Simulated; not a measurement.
# Rh2Ga4Li2, PBE: a self-consistent calculation at fixed positions

Program: an electronic-structure code (development build), plane waves with its own PAW datasets. The cell is strained, with displaced atoms. It was generated, and needn't be a real material.

## Input

Lengths are in Å, energies in eV and positions fractional. Keys for the starting density, mixing and convergence are left out.

```yaml
crystal:
  lattice:
    - [-6.230645, 3.211446, 2.961986]
    - [3.112387, -0.100121, 3.056237]
    - [3.032192, 3.065112, -0.019926]
  atoms:
    - { symbol: Rh, position: [0.221576, 0.701038, 0.765369] }
    - { symbol: Rh, position: [0.758533, 0.214972, 0.215297] }
    - { symbol: Ga, position: [0.139643, 0.405522, 0.39011] }
    - { symbol: Ga, position: [0.605213, 0.828695, 0.837934] }
    - { symbol: Ga, position: [0.386198, 0.096458, 0.105602] }
    - { symbol: Ga, position: [0.888579, 0.641693, 0.597812] }
    - { symbol: Li, position: [0.987917, 0.985763, 0.994508] }
    - { symbol: Li, position: [0.520051, 0.476245, 0.560177] }
kpoints:
  mp_grid: { grid: [3, 5, 5], shift: [0.0, 0.5, 0.5] }
magnetization:
  spin_polarized: false
scf:
  occupations: { method: fermi_dirac }
  lower_state_search: "off"
hamiltonian:
  pseudopotentials: { kind: paw }
  xc: pbe
basis:
  ecutwfc: 420
```

## Result

- Free energy: -28350.6703 eV per cell, -3543.8338 eV per atom (its zero depends on the PAW datasets)
- Energy extrapolated to zero smearing: -28350.6145 eV per cell
- Valence electrons: 92
- k-points at the start of the run: 38
- Spin: not polarised

Electrons near each atom are the smooth valence density's integral over a sphere (radii in Å: Rh 1.40, Ga 1.40, Li 1.40). The spheres may overlap, only waves up to 11 Å⁻¹ are summed, and the values aren't ionic charges.

| Atom | Electrons |
|---|---|
| Rh 1 | 16.41 |
| Rh 2 | 16.28 |
| Ga 3 | 12.20 |
| Ga 4 | 12.03 |
| Ga 5 | 12.01 |
| Ga 6 | 12.21 |
| Li 7 | 2.99 |
| Li 8 | 3.12 |

Long-wave Fourier components of the smooth valence density, as its integral over the cell times exp(-iG·r), in electrons:

| h k l | d, Å | Re | Im |
|---|---|---|---|
| 1 0 0 | 7.127 | 1.95 | -1.22 |
| 0 0 1 | 3.736 | 1.33 | 2.90 |
| 0 1 0 | 3.727 | -2.67 | 4.93 |
| 1 -1 -1 | 3.691 | -3.68 | -4.51 |
| 1 -1 0 | 3.653 | -21.7 | 4.49 |
| 2 0 0 | 3.564 | -15.8 | -2.99 |
| 1 0 -1 | 3.531 | -22.6 | 1.01 |
| 0 1 1 | 3.501 | -17.3 | -9.20 |
| 1 0 1 | 3.124 | -10.7 | -0.79 |
| 2 -1 -1 | 3.092 | -11.2 | 3.60 |
| 1 1 0 | 3.037 | -11.1 | 6.88 |
| 2 -1 0 | 2.921 | -2.18 | 3.01 |
| 2 0 -1 | 2.793 | -7.62 | -1.50 |
| 1 1 1 | 2.783 | 5.49 | -5.89 |

This state isn't known to be the ground state.
